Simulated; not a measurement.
# Ba2Mg2F8Sn2Tm2Pd4, PBE: a self-consistent calculation at fixed positions

Program: an electronic-structure code (development build), plane waves with its own PAW datasets. The cell is a stack of two films. It was generated, and needn't be a real material.

## Input

Lengths are in Å, energies in eV and positions fractional. Keys for the starting density, mixing and convergence are left out.

```yaml
crystal:
  lattice:
    - [6.479239, 0.068776, 0.120706]
    - [0.048679, 4.373855, 0.114203]
    - [0.240572, 0.321582, 12.573712]
  atoms:
    - { symbol: Ba, position: [0.740617, 0.365049, 0.391663] }
    - { symbol: Ba, position: [0.224139, 0.379902, 0.098764] }
    - { symbol: Mg, position: [0.288923, 0.87603, 0.330678] }
    - { symbol: Mg, position: [0.777205, 0.860696, 0.171433] }
    - { symbol: F, position: [0.474939, 0.856659, 0.440768] }
    - { symbol: F, position: [0.976041, 0.850078, 0.057469] }
    - { symbol: F, position: [0.012333, 0.883978, 0.40629] }
    - { symbol: F, position: [0.514838, 0.874301, 0.082327] }
    - { symbol: F, position: [0.585107, 0.881441, 0.272691] }
    - { symbol: F, position: [0.100628, 0.853768, 0.226971] }
    - { symbol: F, position: [0.292086, 0.362417, 0.323144] }
    - { symbol: F, position: [0.772491, 0.378405, 0.167048] }
    - { symbol: Sn, position: [0.908753, 0.92867, 0.652274] }
    - { symbol: Sn, position: [0.409929, 0.4579, 0.867226] }
    - { symbol: Tm, position: [0.419433, 0.967064, 0.653972] }
    - { symbol: Tm, position: [0.913972, 0.48096, 0.874813] }
    - { symbol: Pd, position: [0.170076, 0.477658, 0.647312] }
    - { symbol: Pd, position: [0.674364, 0.972804, 0.865068] }
    - { symbol: Pd, position: [0.66571, 0.473754, 0.642425] }
    - { symbol: Pd, position: [0.15725, 0.942684, 0.876738] }
kpoints:
  mp_grid: { grid: [3, 4, 2], shift: [0.5, 0.5, 0.0] }
magnetization:
  spin_polarized: false
scf:
  occupations: { method: fermi_dirac }
  lower_state_search: "off"
hamiltonian:
  pseudopotentials: { kind: paw }
  xc: pbe
basis:
  ecutwfc: 420
```

## Result

- Free energy: -87996.2093 eV per cell, -4399.8105 eV per atom (its zero depends on the PAW datasets)
- Energy extrapolated to zero smearing: -87995.7620 eV per cell
- Valence electrons: 242
- k-points at the start of the run: 12
- Spin: not polarised

Electrons near each atom are the smooth valence density's integral over a sphere (radii in Å: Ba 1.40, Mg 1.40, F 0.96, Sn 1.40, Tm 1.40, Pd 1.40). The spheres may overlap, only waves up to 11 Å⁻¹ are summed, and the values aren't ionic charges.

| Atom | Electrons |
|---|---|
| Ba 1 | 7.31 |
| Ba 2 | 7.36 |
| Mg 3 | 10.04 |
| Mg 4 | 10.06 |
| F 5 | 6.74 |
| F 6 | 6.73 |
| F 7 | 6.71 |
| F 8 | 6.69 |
| F 9 | 6.81 |
| F 10 | 6.77 |
| F 11 | 6.70 |
| F 12 | 6.70 |
| Sn 13 | 12.34 |
| Sn 14 | 12.37 |
| Tm 15 | 21.01 |
| Tm 16 | 21.08 |
| Pd 17 | 17.31 |
| Pd 18 | 17.33 |
| Pd 19 | 17.38 |
| Pd 20 | 17.38 |

Long-wave Fourier components of the smooth valence density, as its integral over the cell times exp(-iG·r), in electrons:

| h k l | d, Å | Re | Im |
|---|---|---|---|
| 0 0 1 | 12.555 | 7.89 | 42.0 |
| 1 0 0 | 6.475 | -0.40 | 1.15 |
| 0 0 2 | 6.277 | -32.3 | 3.36 |
| 1 0 1 | 5.843 | 17.7 | 9.40 |
| 1 0 -1 | 5.670 | 19.2 | 9.77 |
| 1 0 2 | 4.592 | 10.1 | 10.9 |
| 1 0 -2 | 4.426 | -0.28 | -8.94 |
| 0 1 0 | 4.369 | 18.0 | 29.4 |
| 0 1 1 | 4.193 | 9.21 | -12.7 |
| 0 0 3 | 4.185 | 13.3 | 36.0 |
| 0 1 -1 | 4.062 | -10.2 | 14.2 |
| 0 1 2 | 3.675 | -2.17 | 0.81 |
| 1 1 0 | 3.656 | -13.3 | -4.10 |
| 1 -1 0 | 3.588 | -16.4 | -9.29 |

This state isn't known to be the ground state.
